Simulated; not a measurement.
# Li2Cl8Gd2, LDA: a self-consistent calculation at fixed positions

Program: an electronic-structure code (development build), plane waves with its own PAW datasets. The cell is strained, with displaced atoms. It was generated, and needn't be a real material.

## Input

Lengths are in Å, energies in eV and positions fractional. Keys for the starting density, mixing and convergence are left out.

```yaml
crystal:
  lattice:
    - [0.045414, 6.374578, 0.016013]
    - [6.359918, 0.045414, -0.01195]
    - [3.214835, 3.19369, -6.462475]
  atoms:
    - { symbol: Li, position: [0.358892, 0.114375, 0.752255] }
    - { symbol: Li, position: [0.624972, 0.857204, 0.255203] }
    - { symbol: Cl, position: [0.871043, 0.685829, 0.075323] }
    - { symbol: Cl, position: [0.193232, 0.015737, 0.575288] }
    - { symbol: Cl, position: [0.525921, 0.265001, 0.087817] }
    - { symbol: Cl, position: [0.746164, 0.423303, 0.570029] }
    - { symbol: Cl, position: [0.121879, 0.321127, 0.908858] }
    - { symbol: Cl, position: [0.830201, 0.956039, 0.426868] }
    - { symbol: Cl, position: [0.481894, 0.735722, 0.922714] }
    - { symbol: Cl, position: [0.27969, 0.604536, 0.412196] }
    - { symbol: Gd, position: [0.892797, 0.643224, 0.718323] }
    - { symbol: Gd, position: [0.09957, 0.365052, 0.276336] }
kpoints:
  mp_grid: { grid: [3, 3, 3], shift: [0.0, 0.5, 0.0] }
magnetization:
  spin_polarized: false
scf:
  occupations: { method: methfessel_paxton, width: 0.0932 }
  lower_state_search: "off"
hamiltonian:
  pseudopotentials: { kind: paw }
  xc: lda
basis:
  ecutwfc: 420
```

## Result

- Free energy: -27018.4852 eV per cell, -2251.5404 eV per atom (its zero depends on the PAW datasets)
- Energy extrapolated to zero smearing: -27018.4460 eV per cell
- Valence electrons: 98
- k-points at the start of the run: 14
- Spin: not polarised

Electrons near each atom are the smooth valence density's integral over a sphere (radii in Å: Li 1.40, Cl 1.28, Gd 1.40). The spheres may overlap, only waves up to 11 Å⁻¹ are summed, and the values aren't ionic charges.

| Atom | Electrons |
|---|---|
| Li 1 | 2.75 |
| Li 2 | 2.87 |
| Cl 3 | 6.22 |
| Cl 4 | 6.26 |
| Cl 5 | 6.20 |
| Cl 6 | 6.27 |
| Cl 7 | 6.21 |
| Cl 8 | 6.29 |
| Cl 9 | 6.22 |
| Cl 10 | 6.25 |
| Gd 11 | 15.90 |
| Gd 12 | 15.79 |

Long-wave Fourier components of the smooth valence density, as its integral over the cell times exp(-iG·r), in electrons:

| h k l | d, Å | Re | Im |
|---|---|---|---|
| 0 0 1 | 6.464 | -5.97 | -0.43 |
| 1 0 0 | 5.729 | 20.8 | 0.58 |
| 0 1 1 | 5.715 | -18.7 | -0.48 |
| 1 0 1 | 5.705 | -20.4 | 0.69 |
| 0 1 0 | 5.698 | -20.0 | 2.79 |
| 1 1 1 | 4.534 | -0.06 | -0.53 |
| 1 -1 0 | 4.470 | 3.55 | -0.90 |
| 1 1 0 | 3.714 | -26.5 | -1.49 |
| 1 1 2 | 3.711 | 26.7 | 0.41 |
| 1 -1 -1 | 3.688 | -24.7 | 0.49 |
| 1 -1 1 | 3.666 | 27.6 | 2.17 |
| 1 0 -1 | 3.579 | 0.01 | -0.51 |
| 0 1 2 | 3.574 | 11.2 | 1.01 |
| 1 0 2 | 3.562 | -2.27 | 1.15 |

This state isn't known to be the ground state.
